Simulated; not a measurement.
# N2Na5SNi, r2SCAN: a self-consistent calculation at fixed positions

Program: an electronic-structure code (development build), plane waves with its own PAW datasets. The cell is a known structure type with other elements put in, then strained and with its atoms displaced. It was generated, and needn't be a real material.

## Input

Lengths are in Å, energies in eV and positions fractional. Keys for the starting density, mixing and convergence are left out.

```yaml
crystal:
  lattice:
    - [4.639933, 0.010248, -0.002592]
    - [0.010248, 4.648809, -0.012348]
    - [-0.004606, -0.02194, 8.28496]
  atoms:
    - { symbol: "N", position: [0.004291, 0.995936, 0.219612] }
    - { symbol: "N", position: [0.001465, 0.994289, 0.778696] }
    - { symbol: Na, position: [0.006347, 0.492226, 0.256878] }
    - { symbol: Na, position: [0.499819, 0.006013, 0.26048] }
    - { symbol: Na, position: [0.000633, 0.502014, 0.745538] }
    - { symbol: Na, position: [0.500739, 0.001962, 0.741685] }
    - { symbol: S, position: [0.499737, 0.494781, 0.498267] }
    - { symbol: Na, position: [0.004575, 0.991241, 0.503451] }
    - { symbol: Ni, position: [0.003864, 0.009613, 0.000148] }
kpoints:
  mp_grid: { grid: [4, 4, 2], shift: [0.5, 0.0, 0.5] }
magnetization:
  spin_polarized: false
scf:
  occupations: { method: cold, width: 0.1331 }
  lower_state_search: "off"
hamiltonian:
  pseudopotentials: { kind: paw }
  xc: r2scan
basis:
  ecutwfc: 500
```

## Result

- Free energy: -14966.0908 eV per cell, -1662.8990 eV per atom (its zero depends on the PAW datasets)
- Energy extrapolated to zero smearing: -14966.0713 eV per cell
- Valence electrons: 79
- k-points at the start of the run: 16
- Spin: not polarised

Electrons near each atom are the smooth valence density's integral over a sphere (radii in Å: N 1.02, Na 1.40, S 1.32, Ni 1.38). The spheres may overlap, only waves up to 11 Å⁻¹ are summed, and the values aren't ionic charges.

| Atom | Electrons |
|---|---|
| N 1 | 4.72 |
| N 2 | 4.72 |
| Na 3 | 8.37 |
| Na 4 | 8.37 |
| Na 5 | 8.37 |
| Na 6 | 8.37 |
| S 7 | 5.23 |
| Na 8 | 8.40 |
| Ni 9 | 18.03 |

Long-wave Fourier components of the smooth valence density, as its integral over the cell times exp(-iG·r), in electrons:

| h k l | d, Å | Re | Im |
|---|---|---|---|
| 0 0 1 | 8.285 | 3.37 | 0.13 |
| 0 1 0 | 4.649 | 27.9 | -1.07 |
| 1 0 0 | 4.640 | 27.9 | -1.08 |
| 0 0 2 | 4.142 | -10.7 | 0.08 |
| 0 1 -1 | 4.063 | 13.8 | -1.32 |
| 1 0 -1 | 4.050 | 14.1 | -0.38 |
| 1 0 1 | 4.046 | 13.4 | 0.05 |
| 0 1 1 | 4.045 | 12.4 | -0.92 |
| 1 1 0 | 3.291 | 3.90 | -0.38 |
| 1 -1 0 | 3.277 | 3.90 | -0.30 |
| 0 1 -2 | 3.101 | 10.9 | 0.28 |
| 1 0 -2 | 3.092 | 10.9 | 0.28 |
| 1 0 2 | 3.088 | 10.9 | -0.56 |
| 0 1 2 | 3.085 | 11.1 | -0.65 |

This state isn't known to be the ground state.
